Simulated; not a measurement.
# F6LaBa2Re, PBE: a self-consistent calculation at fixed positions

Program: an electronic-structure code (development build), plane waves with its own PAW datasets. The cell is disordered. It was generated, and needn't be a real material.

## Input

Lengths are in Å, energies in eV and positions fractional. Keys for the starting density, mixing and convergence are left out.

```yaml
crystal:
  lattice:
    - [6.610805, -0.078547, -0.553001]
    - [-1.298792, 5.549974, 0.354223]
    - [-0.869391, 0.212528, 5.154012]
  atoms:
    - { symbol: F, position: [0.324201, 0.582669, 0.858659] }
    - { symbol: F, position: [0.650422, 0.099229, 0.401457] }
    - { symbol: F, position: [0.373726, 0.023277, 0.56283] }
    - { symbol: F, position: [0.486465, 0.858345, 0.844891] }
    - { symbol: F, position: [0.570565, 0.405941, 0.919979] }
    - { symbol: F, position: [0.709535, 0.352632, 0.558637] }
    - { symbol: La, position: [0.990986, 0.761588, 0.626003] }
    - { symbol: Ba, position: [0.874799, 0.151919, 0.030732] }
    - { symbol: Ba, position: [0.363693, 0.53719, 0.37791] }
    - { symbol: Re, position: [0.352249, 0.072853, 0.0713] }
kpoints:
  mp_grid: { grid: [3, 3, 4], shift: [0.0, 0.5, 0.5] }
magnetization:
  spin_polarized: false
scf:
  occupations: { method: fermi_dirac }
  lower_state_search: "off"
hamiltonian:
  pseudopotentials: { kind: paw }
  xc: pbe
basis:
  ecutwfc: 420
```

## Result

- Free energy: -33860.5972 eV per cell, -3386.0597 eV per atom (its zero depends on the PAW datasets)
- Energy extrapolated to zero smearing: -33860.4282 eV per cell
- Valence electrons: 88
- k-points at the start of the run: 18
- Spin: not polarised

Electrons near each atom are the smooth valence density's integral over a sphere (radii in Å: F 0.96, La 1.40, Ba 1.40, Re 1.40). The spheres may overlap, only waves up to 11 Å⁻¹ are summed, and the values aren't ionic charges.

| Atom | Electrons |
|---|---|
| F 1 | 6.72 |
| F 2 | 6.71 |
| F 3 | 6.65 |
| F 4 | 6.73 |
| F 5 | 6.67 |
| F 6 | 6.72 |
| La 7 | 8.17 |
| Ba 8 | 7.43 |
| Ba 9 | 7.40 |
| Re 10 | 13.20 |

Long-wave Fourier components of the smooth valence density, as its integral over the cell times exp(-iG·r), in electrons:

| h k l | d, Å | Re | Im |
|---|---|---|---|
| 1 0 0 | 6.272 | -24.9 | -6.91 |
| 0 1 0 | 5.520 | 9.76 | -7.16 |
| 0 0 1 | 5.050 | 3.73 | 8.82 |
| 1 -1 0 | 4.680 | -14.6 | -9.51 |
| 1 0 -1 | 4.449 | -5.00 | -7.55 |
| 1 -1 -1 | 3.928 | 4.43 | 7.33 |
| 0 1 1 | 3.890 | -7.66 | -9.22 |
| 1 1 0 | 3.758 | 8.69 | 2.23 |
| 0 1 -1 | 3.581 | 11.8 | 3.86 |
| 1 0 1 | 3.564 | -4.66 | -10.4 |
| 2 0 0 | 3.136 | 0.01 | 14.2 |
| 1 1 -1 | 3.133 | -3.01 | -12.6 |
| 1 -1 1 | 3.087 | 8.49 | 3.58 |
| 2 -1 0 | 3.024 | 8.08 | -2.20 |

This state isn't known to be the ground state.
